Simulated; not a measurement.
# Be2Co2, a composed functional: a self-consistent calculation at fixed positions

Program: an electronic-structure code (development build), plane waves with its own PAW datasets. The cell is a slab in vacuum. It was generated, and needn't be a real material.

## Input

Lengths are in Å, energies in eV and positions fractional. Keys for the starting density, mixing and convergence are left out.

```yaml
crystal:
  lattice:
    - [2.636249, 0.0, 0.0]
    - [-0.002932, 2.631393, 0.0]
    - [0.0, 0.0, 20.6475689]
  atoms:
    - { symbol: Be, position: [0.030216, 0.996358, 0.48025654] }
    - { symbol: Be, position: [0.010201, 0.971571, 0.58832926] }
    - { symbol: Co, position: [0.503923, 0.437186, 0.41167074] }
    - { symbol: Co, position: [0.538245, 0.508843, 0.53612842] }
kpoints:
  mp_grid: { grid: [7, 7, 1], shift: [0.0, 0.5, 0.0] }
magnetization:
  spin_polarized: false
scf:
  occupations: { method: fermi_dirac }
  lower_state_search: "off"
hamiltonian:
  pseudopotentials: { kind: paw }
  xc:
    exchange: { pbe: { weight: 1.0, kappa: 1.144, mu: 0.192 } }
    correlation: pbe
efield:
  axis: 3
  dipole_correction: true
  amplitude: -0.16
basis:
  ecutwfc: 420
```

## Result

- Free energy: -10419.3618 eV per cell, -2604.8404 eV per atom (its zero depends on the PAW datasets)
- Energy extrapolated to zero smearing: -10419.2646 eV per cell
- Valence electrons: 38
- k-points at the start of the run: 25
- Spin: not polarised

Electrons near each atom are the smooth valence density's integral over a sphere (radii in Å: Be 1.31, Co 1.39). The spheres may overlap, only waves up to 11 Å⁻¹ are summed, and the values aren't ionic charges.

| Atom | Electrons |
|---|---|
| Be 1 | 2.64 |
| Be 2 | 2.29 |
| Co 3 | 16.54 |
| Co 4 | 17.41 |

Long-wave Fourier components of the smooth valence density, as its integral over the cell times exp(-iG·r), in electrons:

| h k l | d, Å | Re | Im |
|---|---|---|---|
| 0 0 1 | 20.648 | -34.4 | -4.30 |
| 0 0 2 | 10.324 | 24.8 | 6.35 |
| 0 0 3 | 6.883 | -12.3 | -4.79 |
| 0 0 4 | 5.162 | 0.65 | -0.34 |
| 0 0 5 | 4.130 | 7.41 | 7.65 |
| 0 0 6 | 3.441 | -10.7 | -15.0 |
| 0 0 7 | 2.950 | 9.69 | 20.1 |
| 1 0 0 | 2.636 | -22.3 | 2.99 |
| 0 1 0 | 2.631 | -21.7 | -3.74 |
| 1 0 1 | 2.615 | 19.7 | 0.73 |
| 1 0 -1 | 2.615 | 20.7 | -6.45 |
| 0 1 1 | 2.610 | 17.2 | 6.13 |
| 0 1 -1 | 2.610 | 22.3 | 0.05 |
| 0 0 8 | 2.581 | -6.04 | -21.7 |

This state isn't known to be the ground state.
